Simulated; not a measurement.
# Ag2Se4Al2, PBE: a self-consistent calculation at fixed positions

Program: an electronic-structure code (development build), plane waves with its own PAW datasets. The cell is strained, with displaced atoms. It was generated, and needn't be a real material.

## Input

Lengths are in Å, energies in eV and positions fractional. Keys for the starting density, mixing and convergence are left out.

```yaml
crystal:
  lattice:
    - [0.029393, 6.155137, 0.024522]
    - [6.085013, 0.029393, -0.046822]
    - [3.099458, 3.070135, -5.565987]
  atoms:
    - { symbol: Ag, position: [0.992821, 0.001647, 0.028698] }
    - { symbol: Ag, position: [0.739889, 0.249754, 0.507164] }
    - { symbol: Se, position: [0.37853, 0.402503, 0.735456] }
    - { symbol: Se, position: [0.595484, 0.106095, 0.275937] }
    - { symbol: Se, position: [0.873244, 0.854321, 0.771179] }
    - { symbol: Se, position: [0.160999, 0.634668, 0.247949] }
    - { symbol: Al, position: [0.497642, 0.499368, 0.999783] }
    - { symbol: Al, position: [0.236651, 0.749399, 0.510714] }
kpoints:
  mp_grid: { grid: [4, 4, 3], shift: [0.5, 0.5, 0.0] }
magnetization:
  spin_polarized: false
scf:
  occupations: { method: fermi_dirac }
  lower_state_search: "off"
hamiltonian:
  pseudopotentials: { kind: paw }
  xc: pbe
basis:
  ecutwfc: 420
```

## Result

- Free energy: -38137.0189 eV per cell, -4767.1274 eV per atom (its zero depends on the PAW datasets)
- Energy extrapolated to zero smearing: -38137.0188 eV per cell
- Valence electrons: 108
- k-points at the start of the run: 24
- Spin: not polarised

Electrons near each atom are the smooth valence density's integral over a sphere (radii in Å: Ag 1.40, Se 1.40, Al 1.40). The spheres may overlap, only waves up to 11 Å⁻¹ are summed, and the values aren't ionic charges.

| Atom | Electrons |
|---|---|
| Ag 1 | 18.06 |
| Ag 2 | 18.04 |
| Se 3 | 15.11 |
| Se 4 | 15.11 |
| Se 5 | 15.05 |
| Se 6 | 15.11 |
| Al 7 | 1.94 |
| Al 8 | 2.09 |

Long-wave Fourier components of the smooth valence density, as the integral over the cell of the density times exp(-iG·r), in electrons:

| h k l | d, Å | Re | Im |
|---|---|---|---|
| 0 0 1 | 5.554 | -1.79 | -2.13 |
| 1 0 0 | 5.402 | 9.47 | 11.9 |
| 0 1 1 | 5.371 | 14.4 | 10.9 |
| 1 0 1 | 5.365 | 14.8 | -12.7 |
| 0 1 0 | 5.302 | 13.7 | -10.1 |
| 1 1 1 | 4.348 | -0.74 | -3.00 |
| 1 -1 0 | 4.306 | -0.04 | 1.52 |
| 1 1 2 | 3.433 | 23.3 | -51.6 |
| 1 -1 -1 | 3.431 | 30.0 | -41.9 |
| 1 1 0 | 3.415 | 29.2 | 47.1 |
| 1 -1 1 | 3.376 | 31.5 | 44.4 |
| 0 1 2 | 3.185 | 11.2 | -15.0 |
| 1 0 -1 | 3.184 | 20.6 | -12.0 |
| 1 0 2 | 3.162 | 9.78 | 12.4 |

This state isn't known to be the ground state.
